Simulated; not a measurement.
# C2NH5, r2SCAN: a self-consistent calculation at fixed positions

Program: an electronic-structure code (development build), plane waves with its own PAW datasets. The system is an isolated atom, molecule or cluster in a periodic box.

## Input

Lengths are in Å, energies in eV and positions fractional. Keys for the starting density, mixing and convergence are left out.

```yaml
crystal:
  lattice:
    - [10.236743, 0.0, 0.0]
    - [0.0, 12.120627, 0.0]
    - [0.0, 0.0, 10.808478]
  atoms:
    - { symbol: C, position: [0.519376318, 0.597274027, 0.525443025] }
    - { symbol: C, position: [0.516869118, 0.489311483, 0.550550435] }
    - { symbol: "N", position: [0.435209851, 0.4177394, 0.449310205] }
    - { symbol: H, position: [0.571918617, 0.65190276, 0.592810912] }
    - { symbol: H, position: [0.447245077, 0.649635926, 0.45922651] }
    - { symbol: H, position: [0.587841892, 0.447343707, 0.609643762] }
    - { symbol: H, position: [0.412158108, 0.34809724, 0.507701696] }
    - { symbol: H, position: [0.498274501, 0.397852564, 0.390356238] }
kpoints:
  mp_grid: { grid: [1, 1, 1], shift: [0.0, 0.0, 0.0] }
magnetization:
  spin_polarized: false
scf:
  occupations: { method: fixed }
  lower_state_search: "off"
hamiltonian:
  pseudopotentials: { kind: paw }
  xc: r2scan
basis:
  ecutwfc: 500
```

## Result

- Free energy: -966.7094 eV per cell, -120.8387 eV per atom (its zero depends on the PAW datasets)
- Valence electrons: 18
- k-points at the start of the run: 1
- Spin: not polarised

Electrons near each atom are the smooth valence density's integral over a sphere (radii in Å: C 1.06, N 1.02, H 0.66). The spheres may overlap, only waves up to 11 Å⁻¹ are summed, and the values aren't ionic charges.

| Atom | Electrons |
|---|---|
| C 1 | 4.41 |
| C 2 | 4.40 |
| N 3 | 5.31 |
| H 4 | 0.84 |
| H 5 | 0.73 |
| H 6 | 0.86 |
| H 7 | 0.86 |
| H 8 | 1.13 |

Long-wave Fourier components of the smooth valence density, as its integral over the cell times exp(-iG·r), in electrons:

| h k l | d, Å | Re | Im |
|---|---|---|---|
| 0 1 0 | 12.121 | -14.7 | -0.49 |
| 0 0 1 | 10.809 | -16.2 | 0.55 |
| 1 0 0 | 10.237 | -16.3 | -1.08 |
| 0 1 1 | 8.067 | 11.9 | -0.19 |
| 0 1 -1 | 8.067 | 14.7 | 0.93 |
| 1 1 0 | 7.821 | 11.9 | 1.06 |
| 1 -1 0 | 7.821 | 14.9 | 0.50 |
| 1 0 1 | 7.432 | 13.3 | 0.56 |
| 1 0 -1 | 7.432 | 16.1 | 1.63 |
| 1 1 1 | 6.336 | -8.28 | -0.26 |
| 1 1 -1 | 6.336 | -13.1 | -1.68 |
| 1 -1 1 | 6.336 | -13.6 | -0.23 |
| 1 -1 -1 | 6.336 | -13.4 | -1.01 |
| 0 2 0 | 6.060 | 7.29 | 1.52 |

This state isn't known to be the ground state.
